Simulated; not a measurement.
# SiCs2F6, a composed functional: a self-consistent calculation at fixed positions

Program: an electronic-structure code (development build), plane waves with its own PAW datasets. The cell matches entry 1010285 of the Crystallography Open Database, at 1.016 times its volume per atom.

## Input

Lengths are in Å, energies in eV and positions fractional. Keys for the starting density, mixing and convergence are left out.

```yaml
crystal:
  lattice:
    - [0.0, 4.468348, 4.468348]
    - [4.468348, 0.0, 4.468348]
    - [4.468348, 4.468348, 0.0]
  atoms:
    - { symbol: Si, position: [0.0, 0.0, 0.0] }
    - { symbol: Cs, position: [0.25, 0.25, 0.25] }
    - { symbol: Cs, position: [0.75, 0.75, 0.75] }
    - { symbol: F, position: [0.79, 0.21, 0.21] }
    - { symbol: F, position: [0.21, 0.79, 0.21] }
    - { symbol: F, position: [0.21, 0.79, 0.79] }
    - { symbol: F, position: [0.79, 0.21, 0.79] }
    - { symbol: F, position: [0.21, 0.21, 0.79] }
    - { symbol: F, position: [0.79, 0.79, 0.21] }
kpoints:
  mp_grid: { grid: [2, 2, 2], shift: [0, 0, 0] }
magnetization:
  spin_polarized: false
scf:
  occupations: { method: fermi_dirac, width: 0.025 }
hamiltonian:
  pseudopotentials: { kind: paw }
  xc:
    exchange: hjs_pbesol
    correlation: pbesol
    exx: { coeff: 0.308, omega: 0.17 }
basis:
  ecutwfc: 420
```

## Result

The hybrid ran on the mesh above. Its free energy and density were then corrected to a 4×4×4 mesh, by adding the change that a PBEsol run showed between the two meshes.

- Free energy: -16696.9187 eV per cell, -1855.2132 eV per atom (its zero depends on the PAW datasets)
- Valence electrons: 64
- k-points at the start of the run: 3
- Spin: not polarised

Electrons near each atom are the smooth valence density's integral over a sphere (radii in Å: Si 1.40, Cs 1.40, F 0.96). The spheres may overlap, only waves up to 11 Å⁻¹ are summed, and the values aren't ionic charges.

| Atom | Electrons |
|---|---|
| Si 1 | 4.54 |
| Cs 2 | 6.69 |
| Cs 3 | 6.69 |
| F 4 | 6.73 |
| F 5 | 6.73 |
| F 6 | 6.73 |
| F 7 | 6.73 |
| F 8 | 6.73 |
| F 9 | 6.73 |

Long-wave Fourier components of the smooth valence density, as its integral over the cell times exp(-iG·r), in electrons:

| h k l | d, Å | Re | Im |
|---|---|---|---|
| 0 0 1 | 5.160 | 11.9 | 0.00 |
| 0 1 0 | 5.160 | 11.9 | 0.00 |
| 1 0 0 | 5.160 | 11.9 | 0.00 |
| 1 1 1 | 5.160 | 11.9 | 0.00 |
| 0 1 1 | 4.468 | 5.57 | 0.00 |
| 1 0 1 | 4.468 | 5.57 | 0.00 |
| 1 1 0 | 4.468 | 5.57 | 0.00 |
| 0 1 -1 | 3.160 | -1.00 | 0.00 |
| 1 0 -1 | 3.160 | -1.00 | 0.00 |
| 1 1 2 | 3.160 | -1.00 | 0.00 |
| 1 2 1 | 3.160 | -1.00 | 0.00 |
| 1 -1 0 | 3.160 | -1.00 | 0.00 |
| 2 1 1 | 3.160 | -1.00 | 0.00 |
| 0 1 2 | 2.695 | -1.46 | 0.00 |

This state isn't known to be the ground state.
